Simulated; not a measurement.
# La4Pb2Zn10, BLYP: a self-consistent calculation at fixed positions

Program: an electronic-structure code (development build), plane waves with its own PAW datasets. The cell is strained, with displaced atoms. It was generated, and needn't be a real material.

## Input

Lengths are in Å, energies in eV and positions fractional. Keys for the starting density, mixing and convergence are left out.

```yaml
crystal:
  lattice:
    - [4.609936, -0.0118, 0.005404]
    - [2.326777, -8.417892, 0.022717]
    - [-0.010882, 0.021806, -9.227818]
  atoms:
    - { symbol: La, position: [0.813026, 0.393149, 0.721458] }
    - { symbol: La, position: [0.194809, 0.624347, 0.236455] }
    - { symbol: La, position: [0.090231, 0.974685, 0.986249] }
    - { symbol: La, position: [0.989969, 0.037671, 0.499766] }
    - { symbol: Pb, position: [0.404871, 0.123684, 0.748122] }
    - { symbol: Pb, position: [0.584134, 0.880311, 0.246699] }
    - { symbol: Zn, position: [0.203194, 0.610022, 0.892536] }
    - { symbol: Zn, position: [0.801285, 0.373141, 0.400601] }
    - { symbol: Zn, position: [0.789554, 0.352841, 0.104358] }
    - { symbol: Zn, position: [0.167657, 0.61929, 0.607718] }
    - { symbol: Zn, position: [0.402631, 0.297582, 0.015378] }
    - { symbol: Zn, position: [0.647372, 0.708259, 0.443579] }
    - { symbol: Zn, position: [0.640855, 0.683358, 0.990167] }
    - { symbol: Zn, position: [0.391552, 0.279149, 0.546192] }
    - { symbol: Zn, position: [0.612696, 0.828879, 0.753996] }
    - { symbol: Zn, position: [0.349483, 0.245374, 0.240141] }
kpoints:
  mp_grid: { grid: [4, 2, 2], shift: [0.0, 0.0, 0.5] }
magnetization:
  spin_polarized: false
scf:
  occupations: { method: fermi_dirac, width: 0.0218 }
  lower_state_search: "off"
hamiltonian:
  pseudopotentials: { kind: paw }
  xc: blyp
basis:
  ecutwfc: 420
```

## Result

- Free energy: -82231.1904 eV per cell, -5139.4494 eV per atom (its zero depends on the PAW datasets)
- Energy extrapolated to zero smearing: -82231.1837 eV per cell
- Valence electrons: 192
- k-points at the start of the run: 8
- Spin: not polarised

Electrons near each atom are the smooth valence density's integral over a sphere (radii in Å: La 1.40, Pb 1.40, Zn 1.40). The spheres may overlap, only waves up to 11 Å⁻¹ are summed, and the values aren't ionic charges.

| Atom | Electrons |
|---|---|
| La 1 | 8.30 |
| La 2 | 8.29 |
| La 3 | 8.23 |
| La 4 | 8.25 |
| Pb 5 | 12.51 |
| Pb 6 | 12.38 |
| Zn 7 | 11.31 |
| Zn 8 | 11.29 |
| Zn 9 | 11.42 |
| Zn 10 | 11.17 |
| Zn 11 | 11.61 |
| Zn 12 | 11.45 |
| Zn 13 | 11.40 |
| Zn 14 | 11.65 |
| Zn 15 | 11.28 |
| Zn 16 | 11.36 |

Long-wave Fourier components of the smooth valence density, as its integral over the cell times exp(-iG·r), in electrons:

| h k l | d, Å | Re | Im |
|---|---|---|---|
| 0 0 1 | 9.228 | 1.06 | 0.27 |
| 0 1 0 | 8.412 | -16.4 | -4.40 |
| 0 1 -1 | 6.231 | 5.39 | 0.18 |
| 0 1 1 | 6.202 | -8.23 | 7.06 |
| 0 0 2 | 4.614 | 5.73 | -3.69 |
| 1 1 0 | 4.452 | -22.2 | 1.16 |
| 1 0 0 | 4.440 | -28.8 | -0.85 |
| 0 2 0 | 4.206 | -34.4 | 3.22 |
| 0 1 -2 | 4.053 | 1.42 | -3.94 |
| 0 1 2 | 4.037 | -32.6 | -1.02 |
| 1 1 -1 | 4.015 | 12.3 | 3.85 |
| 1 1 1 | 4.004 | -4.74 | -2.84 |
| 1 0 -1 | 4.003 | -16.4 | -6.49 |
| 1 0 1 | 3.999 | 5.78 | -4.26 |

This state isn't known to be the ground state.
